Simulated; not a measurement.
# Cr2F4, r2SCAN: a self-consistent calculation at fixed positions

Program: an electronic-structure code (development build), plane waves with its own PAW datasets. The cell is a known structure type with other elements put in, at an estimated volume. It was generated, and needn't be a real material.

## Input

Lengths are in Å, energies in eV and positions fractional. Keys for the starting density, mixing and convergence are left out.

```yaml
crystal:
  lattice:
    - [4.87348854, 0.0, 0.0]
    - [0.0, 4.87348854, 0.0]
    - [0.0, 0.0, 3.20359586]
  atoms:
    - { symbol: Cr, position: [0.0, 0.0, 0.0], spin: 4.0 }
    - { symbol: Cr, position: [0.5, 0.5, 0.5], spin: -4.0 }
    - { symbol: F, position: [0.304, 0.304, 0.0] }
    - { symbol: F, position: [0.696, 0.696, 0.0] }
    - { symbol: F, position: [0.804, 0.196, 0.5] }
    - { symbol: F, position: [0.196, 0.804, 0.5] }
kpoints:
  mp_grid: { grid: [4, 4, 6], shift: [0.0, 0.0, 0.0] }
magnetization:
  spin_polarized: true
scf:
  occupations: { method: fermi_dirac, width: 0.0115 }
hamiltonian:
  pseudopotentials: { kind: paw }
  xc: r2scan
basis:
  ecutwfc: 500
```

## Result

- Free energy: -10008.4764 eV per cell, -1668.0794 eV per atom (its zero depends on the PAW datasets)
- Energy extrapolated to zero smearing: -10008.4760 eV per cell
- Valence electrons: 56
- k-points at the start of the run: 28
- Spin: collinear
- Total spin moment of the cell: about -8.0 μB

Electrons near each atom are the smooth valence density's integral over a sphere (radii in Å: Cr 1.40, F 0.96). The spheres may overlap, only waves up to 11 Å⁻¹ are summed, and the values aren't ionic charges. The spin moments are the program's own, from other spheres that don't overlap.

| Atom | Electrons | Spin moment, μB |
|---|---|---|
| Cr 1 | 13.22 | -3.29 |
| Cr 2 | 13.22 | -3.29 |
| F 3 | 6.76 | -0.03 |
| F 4 | 6.76 | -0.03 |
| F 5 | 6.76 | -0.03 |
| F 6 | 6.76 | -0.03 |

Long-wave Fourier components of the smooth valence density, as the integral over the cell of the density times exp(-iG·r), in electrons:

| h k l | d, Å | Re | Im |
|---|---|---|---|
| 1 1 0 | 3.446 | 22.8 | 0.00 |
| 1 -1 0 | 3.446 | 22.8 | 0.00 |
| 0 1 1 | 2.677 | 10.6 | 0.00 |
| 0 1 -1 | 2.677 | 10.6 | 0.00 |
| 1 0 1 | 2.677 | 10.6 | 0.00 |
| 1 0 -1 | 2.677 | 10.6 | 0.00 |
| 0 2 0 | 2.437 | 1.34 | 0.00 |
| 2 0 0 | 2.437 | 1.34 | 0.00 |
| 1 1 1 | 2.346 | -16.6 | 0.00 |
| 1 1 -1 | 2.346 | -16.6 | 0.00 |
| 1 -1 1 | 2.346 | 16.6 | 0.00 |
| 1 -1 -1 | 2.346 | 16.6 | 0.00 |
| 1 2 0 | 2.179 | 10.4 | 0.00 |
| 1 -2 0 | 2.179 | -10.4 | 0.00 |

This state isn't known to be the ground state.
